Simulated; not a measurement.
# B2Co2Sm, BLYP: a self-consistent calculation at fixed positions

Program: an electronic-structure code (development build), plane waves with its own PAW datasets. The cell matches entry 1511005 of the Crystallography Open Database, at 1.015 times its volume per atom.

## Input

Lengths are in Å, energies in eV and positions fractional. Keys for the starting density, mixing and convergence are left out.

```yaml
crystal:
  lattice:
    - [-1.83645799, 1.83645799, 4.99235199]
    - [1.83645799, -1.83645799, 4.99235199]
    - [1.83645799, 1.83645799, -4.99235199]
  atoms:
    - { symbol: B, position: [0.375, 0.375, 0.0] }
    - { symbol: B, position: [0.625, 0.625, 0.0] }
    - { symbol: Co, position: [0.75, 0.25, 0.5] }
    - { symbol: Co, position: [0.25, 0.75, 0.5] }
    - { symbol: Sm, position: [0.0, 0.0, 0.0] }
kpoints:
  mp_grid: { grid: [5, 5, 7], shift: [0.0, 0.0, 0.0] }
magnetization:
  spin_polarized: false
scf:
  occupations: { method: methfessel_paxton, width: 0.1222 }
  lower_state_search: "off"
hamiltonian:
  pseudopotentials: { kind: paw }
  xc: blyp
basis:
  ecutwfc: 420
```

## Result

- Free energy: -18843.0288 eV per cell, -3768.6058 eV per atom (its zero depends on the PAW datasets)
- Energy extrapolated to zero smearing: -18843.0285 eV per cell
- Valence electrons: 56
- k-points at the start of the run: 54
- Spin: not polarised

Electrons near each atom are the smooth valence density's integral over a sphere (radii in Å: B 1.15, Co 1.39, Sm 1.40). The spheres may overlap, only waves up to 11 Å⁻¹ are summed, and the values aren't ionic charges.

| Atom | Electrons |
|---|---|
| B 1 | 2.64 |
| B 2 | 2.64 |
| Co 3 | 16.91 |
| Co 4 | 16.91 |
| Sm 5 | 13.77 |

Long-wave Fourier components of the smooth valence density, as its integral over the cell times exp(-iG·r), in electrons:

| h k l | d, Å | Re | Im |
|---|---|---|---|
| 1 1 -1 | 4.992 | -17.9 | 0.00 |
| 0 1 0 | 3.447 | 7.43 | 0.00 |
| 0 1 -1 | 3.447 | 7.43 | 0.00 |
| 1 0 0 | 3.447 | 7.43 | 0.00 |
| 1 0 -1 | 3.447 | 7.43 | 0.00 |
| 0 0 1 | 2.597 | -13.7 | 0.00 |
| 1 -1 0 | 2.597 | -13.7 | 0.00 |
| 2 2 -2 | 2.496 | 27.6 | 0.00 |
| 1 2 -2 | 2.466 | 8.28 | 0.00 |
| 1 2 -1 | 2.466 | 8.28 | 0.00 |
| 2 1 -1 | 2.466 | 8.28 | 0.00 |
| 2 1 -2 | 2.466 | 8.28 | 0.00 |
| 0 2 -1 | 2.304 | 27.7 | 0.00 |
| 1 1 0 | 2.304 | 27.8 | 0.00 |

A later search on this cell and these settings reached a state 12 meV per atom lower, so the state above isn't the ground state.
